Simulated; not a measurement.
# Na6As2, HSE06: a self-consistent calculation at fixed positions

Program: an electronic-structure code (development build), plane waves with its own PAW datasets. The cell is a known structure type with other elements put in, then strained and with its atoms displaced. It was generated, and needn't be a real material.

## Input

Lengths are in Å, energies in eV and positions fractional. Keys for the starting density, mixing and convergence are left out.

```yaml
crystal:
  lattice:
    - [2.471489, 4.446829, -0.004675]
    - [-2.38933, 4.399395, 0.031608]
    - [-0.064396, 0.027598, 8.671953]
  atoms:
    - { symbol: Na, position: [0.95739, 0.03113, 0.247526] }
    - { symbol: Na, position: [0.023672, 0.929578, 0.745984] }
    - { symbol: Na, position: [0.317048, 0.385072, 0.558192] }
    - { symbol: Na, position: [0.732482, 0.612068, 0.082414] }
    - { symbol: Na, position: [0.350037, 0.310254, 0.924443] }
    - { symbol: Na, position: [0.64388, 0.658377, 0.424443] }
    - { symbol: As, position: [0.312517, 0.341376, 0.247724] }
    - { symbol: As, position: [0.682741, 0.655852, 0.754347] }
kpoints:
  mp_grid: { grid: [3, 3, 1], shift: [0, 0, 0] }
magnetization:
  spin_polarized: false
scf:
  occupations: { method: cold, width: 0.1073 }
hamiltonian:
  pseudopotentials: { kind: paw }
  xc: hse06
basis:
  ecutwfc: 420
```

## Result

The hybrid ran on the mesh above. Its free energy and density were then corrected to a 4×4×2 mesh, by adding the change that a PBE run showed between the two meshes.

- Free energy: -18637.1093 eV per cell, -2329.6387 eV per atom (its zero depends on the PAW datasets)
- Valence electrons: 84
- k-points at the start of the run: 5
- Spin: not polarised

Electrons near each atom are the smooth valence density's integral over a sphere (radii in Å: Na 1.40, As 1.40). The spheres may overlap, only waves up to 11 Å⁻¹ are summed, and the values aren't ionic charges.

| Atom | Electrons |
|---|---|
| Na 1 | 8.36 |
| Na 2 | 8.37 |
| Na 3 | 8.33 |
| Na 4 | 8.33 |
| Na 5 | 8.31 |
| Na 6 | 8.31 |
| As 7 | 14.07 |
| As 8 | 14.03 |

Long-wave Fourier components of the smooth valence density, as the integral over the cell of the density times exp(-iG·r), in electrons:

| h k l | d, Å | Re | Im |
|---|---|---|---|
| 0 0 1 | 8.671 | -0.03 | -1.13 |
| 1 1 0 | 4.422 | -12.0 | 2.59 |
| 0 0 2 | 4.335 | -21.8 | 0.46 |
| 1 0 0 | 4.294 | -8.18 | 1.14 |
| 0 1 0 | 4.225 | -17.6 | 0.83 |
| 1 1 1 | 3.950 | 3.64 | 0.41 |
| 1 1 -1 | 3.929 | -10.0 | -1.02 |
| 1 0 -1 | 3.864 | 9.39 | 3.04 |
| 1 0 1 | 3.833 | -5.32 | 1.63 |
| 0 1 1 | 3.823 | -13.0 | -2.15 |
| 0 1 -1 | 3.775 | 15.1 | -3.46 |
| 1 1 2 | 3.106 | -7.87 | -1.44 |
| 1 1 -2 | 3.086 | -9.61 | 0.13 |
| 1 0 -2 | 3.066 | -13.2 | 2.89 |

This state isn't known to be the ground state.
